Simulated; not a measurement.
# VF3K, a composed functional: a self-consistent calculation at fixed positions

Program: an electronic-structure code (development build), plane waves with its own PAW datasets. The cell is strained, with displaced atoms. It was generated, and needn't be a real material.

## Input

Lengths are in Å, energies in eV and positions fractional. Keys for the starting density, mixing and convergence are left out.

```yaml
crystal:
  lattice:
    - [4.075523, 0.037874, 0.10527]
    - [0.037874, 4.162541, -0.06511]
    - [0.10527, -0.06511, 3.960134]
  atoms:
    - { symbol: V, position: [0.539646, 0.475977, 0.501671], spin: 2.0 }
    - { symbol: F, position: [0.491507, 0.521601, 0.95356] }
    - { symbol: F, position: [0.985554, 0.505639, 0.490665] }
    - { symbol: F, position: [0.487866, 0.006324, 0.483036] }
    - { symbol: K, position: [0.042622, 0.984332, 0.002612] }
kpoints:
  mp_grid: { grid: [3, 3, 3], shift: [0, 0, 0] }
magnetization:
  spin_polarized: true
scf:
  occupations: { method: fermi_dirac }
hamiltonian:
  pseudopotentials: { kind: paw }
  xc: { preset: r2scan0, exx: 0.324 }
basis:
  ecutwfc: 500
```

## Result

The hybrid ran on the mesh above. Its free energy and density were then corrected to a 5×4×5 mesh, by adding the change that an r2SCAN run showed between the two meshes.

- Free energy: -6892.0307 eV per cell, -1378.4061 eV per atom (its zero depends on the PAW datasets)
- Valence electrons: 43
- k-points at the start of the run: 14
- Spin: collinear
- Total spin moment of the cell: about 3.0 μB

Electrons near each atom are the smooth valence density's integral over a sphere (radii in Å: V 1.40, F 0.96, K 1.40). The spheres may overlap, only waves up to 11 Å⁻¹ are summed, and the values aren't ionic charges. The spin moments are the program's own, from other spheres that don't overlap.

| Atom | Electrons | Spin moment, μB |
|---|---|---|
| V 1 | 13.02 | 2.02 |
| F 2 | 6.87 | 0.04 |
| F 3 | 6.85 | 0.04 |
| F 4 | 6.81 | 0.03 |
| K 5 | 7.84 | 0.00 |

Long-wave Fourier components of the smooth valence density, as its integral over the cell times exp(-iG·r), in electrons:

| h k l | d, Å | Re | Im |
|---|---|---|---|
| 0 1 0 | 4.160 | -9.77 | -0.05 |
| 1 0 0 | 4.071 | -9.79 | 0.52 |
| 0 0 1 | 3.954 | -10.0 | 0.76 |
| 1 1 0 | 2.939 | 7.65 | -2.61 |
| 1 0 1 | 2.914 | 7.51 | -5.20 |
| 0 1 -1 | 2.914 | 8.07 | 4.48 |
| 1 -1 0 | 2.881 | 6.61 | -5.25 |
| 0 1 1 | 2.820 | 7.44 | 0.46 |
| 1 0 -1 | 2.764 | 7.09 | -2.13 |
| 1 -1 1 | 2.398 | 10.8 | 5.58 |
| 1 1 1 | 2.376 | 10.9 | 2.28 |
| 1 1 -1 | 2.342 | 10.6 | -2.04 |
| 1 -1 -1 | 2.265 | 10.8 | 1.24 |
| 0 2 0 | 2.080 | 21.4 | 0.68 |

This state isn't known to be the ground state. A hybrid can settle in a wrong state on a partly filled d or f shell, so these values are doubtful.
